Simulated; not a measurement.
# Co2O6Y2, PBE: a self-consistent calculation at fixed positions

Program: an electronic-structure code (development build), plane waves with its own PAW datasets. The cell is a known structure type with other elements put in, at an estimated volume. It was generated, and needn't be a real material.

## Input

Lengths are in Å, energies in eV and positions fractional. Keys for the starting density, mixing and convergence are left out.

```yaml
crystal:
  lattice:
    - [0.0, 3.83034468, 3.83034468]
    - [3.83034468, 0.0, 3.83034468]
    - [3.83034468, 3.83034468, 0.0]
  symmetry: { detect: false, time_reversal: true }
  atoms:
    - { symbol: Co, position: [0.0, 0.0, 0.0], spin: 4.0 }
    - { symbol: Co, position: [0.5, 0.5, 0.5], spin: -4.0 }
    - { symbol: O, position: [0.75, 0.25, 0.25] }
    - { symbol: O, position: [0.25, 0.75, 0.75] }
    - { symbol: O, position: [0.25, 0.75, 0.25] }
    - { symbol: O, position: [0.75, 0.25, 0.75] }
    - { symbol: O, position: [0.25, 0.25, 0.75] }
    - { symbol: O, position: [0.75, 0.75, 0.25] }
    - { symbol: "Y", position: [0.25, 0.25, 0.25] }
    - { symbol: "Y", position: [0.75, 0.75, 0.75] }
kpoints:
  mp_grid: { grid: [4, 4, 4], shift: [0.0, 0.0, 0.0] }
magnetization:
  spin_polarized: true
scf:
  occupations: { method: fermi_dirac }
hamiltonian:
  pseudopotentials: { kind: paw }
  xc: pbe
basis:
  ecutwfc: 420
```

## Result

- Free energy: -21359.6255 eV per cell, -2135.9626 eV per atom (its zero depends on the PAW datasets)
- Energy extrapolated to zero smearing: -21359.4981 eV per cell
- Valence electrons: 92
- k-points at the start of the run: 36
- Spin: collinear
- Total spin moment of the cell: about -3.2 μB

Electrons near each atom are the smooth valence density's integral over a sphere (radii in Å: Co 1.39, O 0.95, Y 1.40). The spheres may overlap, only waves up to 11 Å⁻¹ are summed, and the values aren't ionic charges. The spin moments are the program's own, from other spheres that don't overlap.

| Atom | Electrons | Spin moment, μB |
|---|---|---|
| Co 1 | 17.77 | -1.39 |
| Co 2 | 17.77 | -1.39 |
| O 3 | 5.67 | -0.04 |
| O 4 | 5.67 | -0.04 |
| O 5 | 5.67 | -0.04 |
| O 6 | 5.67 | -0.04 |
| O 7 | 5.67 | -0.04 |
| O 8 | 5.67 | -0.04 |
| Y 9 | 8.59 | 0.00 |
| Y 10 | 8.59 | 0.00 |

Long-wave Fourier components of the smooth valence density, as the integral over the cell of the density times exp(-iG·r), in electrons:

| h k l | d, Å | Re | Im |
|---|---|---|---|
| 1 1 0 | 3.830 | 24.6 | 0.00 |
| 0 1 1 | 3.830 | 24.6 | 0.00 |
| 1 0 1 | 3.830 | 24.6 | 0.00 |
| 1 -1 0 | 2.708 | 24.3 | 0.00 |
| 0 1 -1 | 2.708 | 24.3 | 0.00 |
| 1 0 -1 | 2.708 | 24.3 | 0.00 |
| 1 2 1 | 2.708 | 24.3 | 0.00 |
| 2 1 1 | 2.708 | 24.3 | 0.00 |
| 1 1 2 | 2.708 | 24.3 | 0.00 |
| 0 2 0 | 2.212 | -6.72 | 0.00 |
| 2 0 0 | 2.212 | -6.72 | 0.00 |
| 2 2 2 | 2.212 | -6.72 | 0.00 |
| 0 0 2 | 2.212 | -6.72 | 0.00 |
| 2 2 0 | 1.915 | 40.4 | 0.00 |

This state isn't known to be the ground state.
